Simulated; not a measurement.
# I6Sb6Se12Mn6, a composed functional: a self-consistent calculation at fixed positions

Program: an electronic-structure code (development build), plane waves with its own PAW datasets. The cell is a slab in vacuum. It was generated, and needn't be a real material.

## Input

Lengths are in Å, energies in eV and positions fractional. Keys for the starting density, mixing and convergence are left out.

```yaml
crystal:
  lattice:
    - [4.050233, 0.0, 0.0]
    - [-0.005454, -10.137794, 0.0]
    - [0.0, 0.0, 36.3687145]
  atoms:
    - { symbol: I, position: [0.651183, 0.90922, 0.23371736] }
    - { symbol: I, position: [0.250701, 0.90919, 0.42413466] }
    - { symbol: I, position: [0.703069, 0.947487, 0.60242729] }
    - { symbol: I, position: [0.646738, 0.104811, 0.34630833] }
    - { symbol: I, position: [0.187946, 0.090368, 0.51917369] }
    - { symbol: I, position: [0.647023, 0.086281, 0.69919402] }
    - { symbol: Sb, position: [0.119389, 0.335027, 0.40292884] }
    - { symbol: Sb, position: [0.673055, 0.330485, 0.58744706] }
    - { symbol: Sb, position: [0.138808, 0.359159, 0.76628264] }
    - { symbol: Sb, position: [0.739983, 0.669813, 0.36358693] }
    - { symbol: Sb, position: [0.174294, 0.743613, 0.55023502] }
    - { symbol: Sb, position: [0.623001, 0.739505, 0.72678421] }
    - { symbol: Se, position: [0.17349, 0.728893, 0.30828224] }
    - { symbol: Se, position: [0.692134, 0.78642, 0.4967509] }
    - { symbol: Se, position: [0.171743, 0.775165, 0.68027683] }
    - { symbol: Se, position: [0.213359, 0.256372, 0.25805508] }
    - { symbol: Se, position: [0.661159, 0.238301, 0.45058727] }
    - { symbol: Se, position: [0.107247, 0.266339, 0.62829201] }
    - { symbol: Se, position: [0.738068, 0.583618, 0.24010397] }
    - { symbol: Se, position: [0.068404, 0.566421, 0.4208792] }
    - { symbol: Se, position: [0.695622, 0.608424, 0.60334619] }
    - { symbol: Se, position: [0.657123, 0.477862, 0.32876687] }
    - { symbol: Se, position: [0.14296, 0.487525, 0.52088342] }
    - { symbol: Se, position: [0.612963, 0.468296, 0.70296847] }
    - { symbol: Mn, position: [0.197882, 0.532724, 0.28526333] }
    - { symbol: Mn, position: [0.686308, 0.486254, 0.46744798] }
    - { symbol: Mn, position: [0.166134, 0.561589, 0.65870929] }
    - { symbol: Mn, position: [0.076825, 0.013585, 0.27877262] }
    - { symbol: Mn, position: [0.563746, 0.003013, 0.46810701] }
    - { symbol: Mn, position: [0.134455, 0.026424, 0.6624126] }
kpoints:
  mp_grid: { grid: [5, 2, 1], shift: [0.5, 0.5, 0.0] }
magnetization:
  spin_polarized: false
scf:
  occupations: { method: fermi_dirac }
  lower_state_search: "off"
hamiltonian:
  pseudopotentials: { kind: paw }
  xc: { exchange: { slater: 0.21, rpw86: 0.79 }, correlation: pbesol }
efield:
  axis: 3
  dipole_correction: true
basis:
  ecutwfc: 420
```

## Result

- Free energy: -173185.8088 eV per cell, -5772.8603 eV per atom (its zero depends on the PAW datasets)
- Energy extrapolated to zero smearing: -173184.9446 eV per cell
- Valence electrons: 474
- k-points at the start of the run: 5
- Spin: not polarised

Electrons near each atom are the smooth valence density's integral over a sphere (radii in Å: I 1.40, Sb 1.40, Se 1.40, Mn 1.40). The spheres may overlap, only waves up to 11 Å⁻¹ are summed, and the values aren't ionic charges.

| Atom | Electrons |
|---|---|
| I 1 | 14.99 |
| I 2 | 15.19 |
| I 3 | 15.05 |
| I 4 | 14.99 |
| I 5 | 15.07 |
| I 6 | 15.15 |
| Sb 7 | 12.98 |
| Sb 8 | 12.99 |
| Sb 9 | 12.79 |
| Sb 10 | 13.15 |
| Sb 11 | 12.86 |
| Sb 12 | 12.96 |
| Se 13 | 15.07 |
| Se 14 | 14.91 |
| Se 15 | 15.14 |
| Se 16 | 14.64 |
| Se 17 | 14.96 |
| Se 18 | 15.06 |
| Se 19 | 14.72 |
| Se 20 | 15.14 |
| Se 21 | 14.83 |
| Se 22 | 15.13 |
| Se 23 | 14.82 |
| Se 24 | 14.79 |
| Mn 25 | 14.51 |
| Mn 26 | 14.11 |
| Mn 27 | 14.19 |
| Mn 28 | 13.93 |
| Mn 29 | 14.69 |
| Mn 30 | 14.39 |

Long-wave Fourier components of the smooth valence density, as its integral over the cell times exp(-iG·r), in electrons:

| h k l | d, Å | Re | Im |
|---|---|---|---|
| 0 0 1 | 36.369 | -269 | -18.7 |
| 0 0 2 | 18.184 | -43.8 | -11.8 |
| 0 0 3 | 12.123 | 77.1 | 22.6 |
| 0 1 0 | 10.138 | -29.8 | 20.6 |
| 0 1 1 | 9.765 | 20.5 | -6.66 |
| 0 1 -1 | 9.765 | 4.08 | -12.4 |
| 0 0 4 | 9.092 | 47.9 | 31.0 |
| 0 1 2 | 8.855 | 20.9 | -24.3 |
| 0 1 -2 | 8.855 | 4.83 | 6.85 |
| 0 1 3 | 7.777 | -27.1 | 17.3 |
| 0 1 -3 | 7.777 | 0.09 | 1.18 |
| 0 0 5 | 7.274 | -54.5 | -64.6 |
| 0 1 4 | 6.769 | 5.64 | 29.8 |
| 0 1 -4 | 6.769 | 3.52 | -10.1 |

This state isn't known to be the ground state.
